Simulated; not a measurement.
# Ba3P3Na3, RPBE: a self-consistent calculation at fixed positions

Program: an electronic-structure code (development build), plane waves with its own PAW datasets. The cell matches entry 8104015 of the Crystallography Open Database, at 1.013 times its volume per atom.

## Input

Lengths are in Å, energies in eV and positions fractional. Keys for the starting density, mixing and convergence are left out.

```yaml
crystal:
  lattice:
    - [3.9871, 6.905858, 0.0]
    - [-3.9871, 6.905858, 0.0]
    - [0.0, 0.0, 4.696141]
  atoms:
    - { symbol: Ba, position: [0.58525, 0.41475, 0.5] }
    - { symbol: Ba, position: [0.41475, 0.0, 0.5] }
    - { symbol: Ba, position: [0.0, 0.58525, 0.5] }
    - { symbol: P, position: [0.33333, 0.33334, 0.0] }
    - { symbol: P, position: [0.66667, 0.66666, 0.0] }
    - { symbol: Na, position: [0.238, 0.762, 0.0] }
    - { symbol: Na, position: [0.762, 0.0, 0.0] }
    - { symbol: Na, position: [0.0, 0.238, 0.0] }
    - { symbol: P, position: [0.0, 0.0, 0.5] }
kpoints:
  mp_grid: { grid: [3, 3, 4], shift: [0.0, 0.0, 0.5] }
magnetization:
  spin_polarized: false
scf:
  occupations: { method: fermi_dirac }
  lower_state_search: "off"
hamiltonian:
  pseudopotentials: { kind: paw }
  xc: rpbe
basis:
  ecutwfc: 420
```

## Result

- Free energy: -24628.7595 eV per cell, -2736.5288 eV per atom (its zero depends on the PAW datasets)
- Energy extrapolated to zero smearing: -24628.7594 eV per cell
- Valence electrons: 72
- k-points at the start of the run: 6
- Spin: not polarised

Electrons near each atom are the smooth valence density's integral over a sphere (radii in Å: Ba 1.40, P 1.39, Na 1.40). The spheres may overlap, only waves up to 11 Å⁻¹ are summed, and the values aren't ionic charges.

| Atom | Electrons |
|---|---|
| Ba 1 | 7.38 |
| Ba 2 | 7.38 |
| Ba 3 | 7.38 |
| P 4 | 4.36 |
| P 5 | 4.36 |
| Na 6 | 8.30 |
| Na 7 | 8.30 |
| Na 8 | 8.30 |
| P 9 | 4.34 |

Long-wave Fourier components of the smooth valence density, as its integral over the cell times exp(-iG·r), in electrons:

| h k l | d, Å | Re | Im |
|---|---|---|---|
| 0 1 0 | 6.906 | 3.85 | 0.00 |
| 1 0 0 | 6.906 | 3.85 | 0.00 |
| 1 1 0 | 6.906 | 3.85 | 0.00 |
| 0 0 1 | 4.696 | 8.41 | 0.00 |
| 1 2 0 | 3.987 | -3.36 | 3.68 |
| 1 -1 0 | 3.987 | -3.36 | 3.68 |
| 2 1 0 | 3.987 | -3.36 | -3.68 |
| 0 1 1 | 3.883 | 6.12 | 0.00 |
| 0 1 -1 | 3.883 | 6.12 | 0.00 |
| 1 0 1 | 3.883 | 6.12 | 0.00 |
| 1 0 -1 | 3.883 | 6.12 | 0.00 |
| 1 1 1 | 3.883 | 6.12 | 0.00 |
| 1 1 -1 | 3.883 | 6.12 | 0.00 |
| 0 2 0 | 3.453 | 1.62 | 0.00 |

This state isn't known to be the ground state.
